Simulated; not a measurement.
# BrSmBi2O4, r2SCAN +U: a self-consistent calculation at fixed positions

Program: an electronic-structure code (development build), plane waves with its own PAW datasets. The cell is strained, with displaced atoms. It was generated, and needn't be a real material.

## Input

Lengths are in Å, energies in eV and positions fractional. Keys for the starting density, mixing and convergence are left out.

```yaml
crystal:
  lattice:
    - [3.866929, -0.029551, 0.00554]
    - [-0.029551, 3.916826, 0.057403]
    - [0.013033, 0.135032, 9.296842]
  atoms:
    - { symbol: Br, position: [0.007019, 0.991129, 0.502751] }
    - { symbol: Sm, position: [0.999576, 0.998829, 0.996907], spin: 5.0 }
    - { symbol: Bi, position: [0.4965, 0.493757, 0.72617] }
    - { symbol: Bi, position: [0.507748, 0.498933, 0.269894] }
    - { symbol: O, position: [0.500191, 0.002309, 0.836964] }
    - { symbol: O, position: [0.011351, 0.492061, 0.838625] }
    - { symbol: O, position: [0.485796, 0.990059, 0.158899] }
    - { symbol: O, position: [0.987627, 0.49365, 0.163189] }
kpoints:
  mp_grid: { grid: [5, 5, 2], shift: [0.0, 0.5, 0.0] }
magnetization:
  spin_polarized: true
scf:
  occupations: { method: gaussian, width: 0.0281 }
hamiltonian:
  pseudopotentials: { kind: paw }
  xc: r2scan
  hubbard:
    projectors: all-electron-ortho-atomic
    sites: [{ species: Sm, l: f, u_eff: 6.55 }]
basis:
  ecutwfc: 500
```

## Result

- Free energy: -38152.7741 eV per cell, -4769.0968 eV per atom (its zero depends on the PAW datasets)
- Energy extrapolated to zero smearing: -38152.7741 eV per cell
- Valence electrons: 77
- k-points at the start of the run: 26
- Spin: collinear
- Total spin moment of the cell: about 5.0 μB

Electrons near each atom are the smooth valence density's integral over a sphere (radii in Å: Br 1.40, Sm 1.40, Bi 1.40, O 0.95). The spheres may overlap, only waves up to 11 Å⁻¹ are summed, and the values aren't ionic charges. The spin moments are the program's own, from other spheres that don't overlap.

| Atom | Electrons | Spin moment, μB |
|---|---|---|
| Br 1 | 6.11 | 0.00 |
| Sm 2 | 13.54 | 4.92 |
| Bi 3 | 12.76 | 0.00 |
| Bi 4 | 12.79 | 0.00 |
| O 5 | 5.75 | -0.02 |
| O 6 | 5.76 | -0.02 |
| O 7 | 5.74 | -0.02 |
| O 8 | 5.76 | -0.02 |

Eigenvalues of the Hubbard occupation matrices (spin up; spin down):

- Sm 2 4f: 0.01 0.03 1.00 1.00 1.00 1.00 1.00; 0.00 0.00 0.00 0.01 0.01 0.01 0.02

Long-wave Fourier components of the smooth valence density, as its integral over the cell times exp(-iG·r), in electrons:

| h k l | d, Å | Re | Im |
|---|---|---|---|
| 0 0 1 | 9.294 | 16.8 | 0.39 |
| 0 0 2 | 4.647 | -14.0 | -0.30 |
| 0 1 0 | 3.915 | -4.65 | -0.35 |
| 1 0 0 | 3.867 | -4.64 | -0.32 |
| 0 1 1 | 3.646 | 9.65 | 0.24 |
| 1 0 1 | 3.574 | 9.64 | 0.12 |
| 0 1 -1 | 3.571 | 8.30 | -0.59 |
| 1 0 -1 | 3.566 | 7.89 | -0.22 |
| 0 0 3 | 3.098 | -6.17 | 0.72 |
| 0 1 2 | 3.038 | 27.4 | 1.14 |
| 1 0 2 | 2.977 | 26.3 | 0.57 |
| 1 0 -2 | 2.968 | 26.0 | -0.89 |
| 0 1 -2 | 2.952 | 25.9 | 0.21 |
| 1 -1 0 | 2.772 | 7.46 | -0.62 |

This state isn't known to be the ground state. An open f shell has many self-consistent states, and a run often ends in a higher one.
